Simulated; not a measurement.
# ErH4, r2SCAN: a self-consistent calculation at fixed positions

Program: an electronic-structure code (development build), plane waves with its own PAW datasets. The system is an isolated atom, molecule or cluster in a periodic box.

## Input

Lengths are in Å, energies in eV and positions fractional. Keys for the starting density, mixing and convergence are left out.

```yaml
crystal:
  lattice:
    - [9.801292, 0.0, 0.0]
    - [0.0, 9.801292, 0.0]
    - [0.0, 0.0, 9.801292]
  atoms:
    - { symbol: Er, position: [0.5, 0.5, 0.5], spin: 3 }
    - { symbol: H, position: [0.634625964, 0.634625964, 0.634625964] }
    - { symbol: H, position: [0.634625964, 0.365374036, 0.365374036] }
    - { symbol: H, position: [0.365374036, 0.634625964, 0.365374036] }
    - { symbol: H, position: [0.365374036, 0.365374036, 0.634625964] }
kpoints:
  mp_grid: { grid: [1, 1, 1], shift: [0.0, 0.0, 0.0] }
magnetization:
  spin_polarized: true
scf:
  occupations: { method: cold, width: 0.0115 }
hamiltonian:
  pseudopotentials: { kind: paw }
  xc: r2scan
basis:
  ecutwfc: 500
```

## Result

- Free energy: -12158.3499 eV per cell, -2431.6700 eV per atom (its zero depends on the PAW datasets)
- Energy extrapolated to zero smearing: -12158.3499 eV per cell
- Valence electrons: 26
- k-points at the start of the run: 1 (the crystal's symmetry wasn't imposed)
- Spin: collinear
- Total spin moment of the cell: about 4.0 μB

Electrons near each atom are the smooth valence density's integral over a sphere (radii in Å: Er 1.40, H 0.66). The spheres may overlap, only waves up to 11 Å⁻¹ are summed, and the values aren't ionic charges. The spin moments are the program's own, from other spheres that don't overlap.

| Atom | Electrons | Spin moment, μB |
|---|---|---|
| Er 1 | 19.56 | 2.89 |
| H 2 | 0.56 | 0.21 |
| H 3 | 0.56 | 0.20 |
| H 4 | 0.56 | 0.21 |
| H 5 | 0.56 | 0.20 |

Long-wave Fourier components of the smooth valence density, as its integral over the cell times exp(-iG·r), in electrons:

| h k l | d, Å | Re | Im |
|---|---|---|---|
| 0 0 1 | 9.801 | -23.2 | 0.00 |
| 0 1 0 | 9.801 | -23.2 | 0.00 |
| 1 0 0 | 9.801 | -23.2 | 0.00 |
| 0 1 1 | 6.931 | 21.3 | 0.00 |
| 0 1 -1 | 6.931 | 21.3 | 0.00 |
| 1 0 1 | 6.931 | 21.3 | 0.00 |
| 1 0 -1 | 6.931 | 21.2 | 0.00 |
| 1 1 0 | 6.931 | 21.3 | 0.00 |
| 1 -1 0 | 6.931 | 21.3 | 0.00 |
| 1 1 1 | 5.659 | -19.8 | -1.80 |
| 1 1 -1 | 5.659 | -19.8 | 1.80 |
| 1 -1 1 | 5.659 | -19.8 | 1.80 |
| 1 -1 -1 | 5.659 | -19.8 | -1.80 |
| 0 0 2 | 4.901 | 17.5 | 0.00 |

This state isn't known to be the ground state.
